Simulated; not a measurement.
# W2Li2O8NiN, PBE: a self-consistent calculation at fixed positions

Program: an electronic-structure code (development build), plane waves with its own PAW datasets. The cell is a crystal's, with a point defect. It was generated, and needn't be a real material.

## Input

Lengths are in Å, energies in eV and positions fractional. Keys for the starting density, mixing and convergence are left out.

```yaml
crystal:
  lattice:
    - [4.873433, 0.041635, 0.034563]
    - [-2.347923, 5.136274, -0.005462]
    - [0.206488, 2.242148, 5.433837]
  atoms:
    - { symbol: W, position: [0.261053, 0.536914, 0.652706] }
    - { symbol: W, position: [0.734668, 0.478678, 0.338363] }
    - { symbol: Li, position: [0.057294, 0.074309, 0.252032] }
    - { symbol: Li, position: [0.986573, 0.9336, 0.760872] }
    - { symbol: O, position: [0.9617, 0.241024, 0.921771] }
    - { symbol: O, position: [0.039666, 0.739815, 0.078702] }
    - { symbol: O, position: [0.522466, 0.752998, 0.80725] }
    - { symbol: O, position: [0.518072, 0.267589, 0.160444] }
    - { symbol: O, position: [0.582264, 0.762804, 0.299829] }
    - { symbol: O, position: [0.448943, 0.325492, 0.648314] }
    - { symbol: O, position: [0.034676, 0.71793, 0.559264] }
    - { symbol: O, position: [0.977825, 0.257284, 0.471704] }
    - { symbol: Ni, position: [0.465409, 0.990738, 0.01808] }
    - { symbol: "N", position: [0.290873, 0.519274, 0.161912] }
kpoints:
  mp_grid: { grid: [4, 4, 4], shift: [0.5, 0.0, 0.5] }
magnetization:
  spin_polarized: false
scf:
  occupations: { method: fermi_dirac }
  lower_state_search: "off"
hamiltonian:
  pseudopotentials: { kind: paw }
  xc: pbe
basis:
  ecutwfc: 420
```

## Result

- Free energy: -31937.2116 eV per cell, -2281.2294 eV per atom (its zero depends on the PAW datasets)
- Energy extrapolated to zero smearing: -31937.0901 eV per cell
- Valence electrons: 105
- k-points at the start of the run: 32
- Spin: not polarised

Electrons near each atom are the smooth valence density's integral over a sphere (radii in Å: W 1.40, Li 1.40, O 0.95, Ni 1.38, N 1.02). The spheres may overlap, only waves up to 11 Å⁻¹ are summed, and the values aren't ionic charges.

| Atom | Electrons |
|---|---|
| W 1 | 13.88 |
| W 2 | 13.37 |
| Li 3 | 3.53 |
| Li 4 | 3.52 |
| O 5 | 5.71 |
| O 6 | 5.81 |
| O 7 | 5.68 |
| O 8 | 5.70 |
| O 9 | 5.74 |
| O 10 | 5.94 |
| O 11 | 5.84 |
| O 12 | 5.66 |
| Ni 13 | 17.88 |
| N 14 | 4.39 |

Long-wave Fourier components of the smooth valence density, as its integral over the cell times exp(-iG·r), in electrons:

| h k l | d, Å | Re | Im |
|---|---|---|---|
| 0 0 1 | 5.427 | 5.58 | -5.13 |
| 0 1 0 | 4.763 | -8.22 | 2.74 |
| 0 1 1 | 4.546 | 23.6 | 1.48 |
| 1 0 0 | 4.351 | -12.8 | -5.97 |
| 1 -1 0 | 4.319 | -11.3 | 2.50 |
| 1 0 1 | 3.805 | -1.87 | 0.01 |
| 1 -1 -1 | 3.637 | -0.65 | -2.75 |
| 1 -1 1 | 3.170 | -26.9 | -0.02 |
| 1 0 -1 | 3.094 | -24.8 | -6.56 |
| 0 1 -1 | 3.047 | 23.7 | 1.05 |
| 0 1 2 | 2.880 | 17.3 | -0.41 |
| 1 1 1 | 2.808 | -20.5 | -0.01 |
| 1 -2 -1 | 2.722 | -18.7 | -4.65 |
| 0 0 2 | 2.714 | 4.67 | -9.52 |

This state isn't known to be the ground state.
